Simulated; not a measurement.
# Cs2Sb2La, r2SCAN: a self-consistent calculation at fixed positions

Program: an electronic-structure code (development build), plane waves with its own PAW datasets. The cell is a known structure type with other elements put in, at an estimated volume. It was generated, and needn't be a real material.

## Input

Lengths are in Å, energies in eV and positions fractional. Keys for the starting density, mixing and convergence are left out.

```yaml
crystal:
  lattice:
    - [5.373166, 0.0, 0.0]
    - [-2.686583, 4.653299, 0.0]
    - [0.0, 0.0, 8.839687]
  atoms:
    - { symbol: Cs, position: [0.3333, 0.6667, 0.6308] }
    - { symbol: Cs, position: [0.6667, 0.3333, 0.3692] }
    - { symbol: Sb, position: [0.6667, 0.3333, 0.7471] }
    - { symbol: Sb, position: [0.3333, 0.6667, 0.2529] }
    - { symbol: La, position: [0.0, 0.0, 0.0] }
kpoints:
  mp_grid: { grid: [4, 4, 2], shift: [0.0, 0.0, 0.0] }
magnetization:
  spin_polarized: false
scf:
  occupations: { method: fermi_dirac }
  lower_state_search: "off"
hamiltonian:
  pseudopotentials: { kind: paw }
  xc: r2scan
basis:
  ecutwfc: 500
```

## Result

- Free energy: -30635.2651 eV per cell, -6127.0530 eV per atom (its zero depends on the PAW datasets)
- Energy extrapolated to zero smearing: -30635.1739 eV per cell
- Valence electrons: 59
- k-points at the start of the run: 14
- Spin: not polarised

Electrons near each atom are the smooth valence density's integral over a sphere (radii in Å: Cs 1.40, Sb 1.40, La 1.40). The spheres may overlap, only waves up to 11 Å⁻¹ are summed, and the values aren't ionic charges.

| Atom | Electrons |
|---|---|
| Cs 1 | 6.77 |
| Cs 2 | 6.77 |
| Sb 3 | 13.16 |
| Sb 4 | 13.16 |
| La 5 | 7.97 |

Long-wave Fourier components of the smooth valence density, as its integral over the cell times exp(-iG·r), in electrons:

| h k l | d, Å | Re | Im |
|---|---|---|---|
| 0 0 1 | 8.840 | -1.59 | 0.00 |
| 1 0 0 | 4.653 | -10.7 | 0.00 |
| 0 1 0 | 4.653 | -10.7 | 0.00 |
| 1 -1 0 | 4.653 | -10.7 | 0.00 |
| 0 0 2 | 4.420 | -17.7 | 0.00 |
| 0 1 1 | 4.118 | 22.7 | 0.00 |
| 0 1 -1 | 4.118 | -3.84 | 0.00 |
| 1 0 1 | 4.118 | -3.84 | 0.00 |
| 1 0 -1 | 4.118 | 22.7 | 0.00 |
| 1 -1 1 | 4.118 | 22.7 | 0.00 |
| 1 -1 -1 | 4.118 | -3.83 | 0.00 |
| 0 1 2 | 3.205 | 19.1 | 0.00 |
| 0 1 -2 | 3.205 | 8.61 | 0.00 |
| 1 0 2 | 3.205 | 8.61 | 0.00 |

This state isn't known to be the ground state.
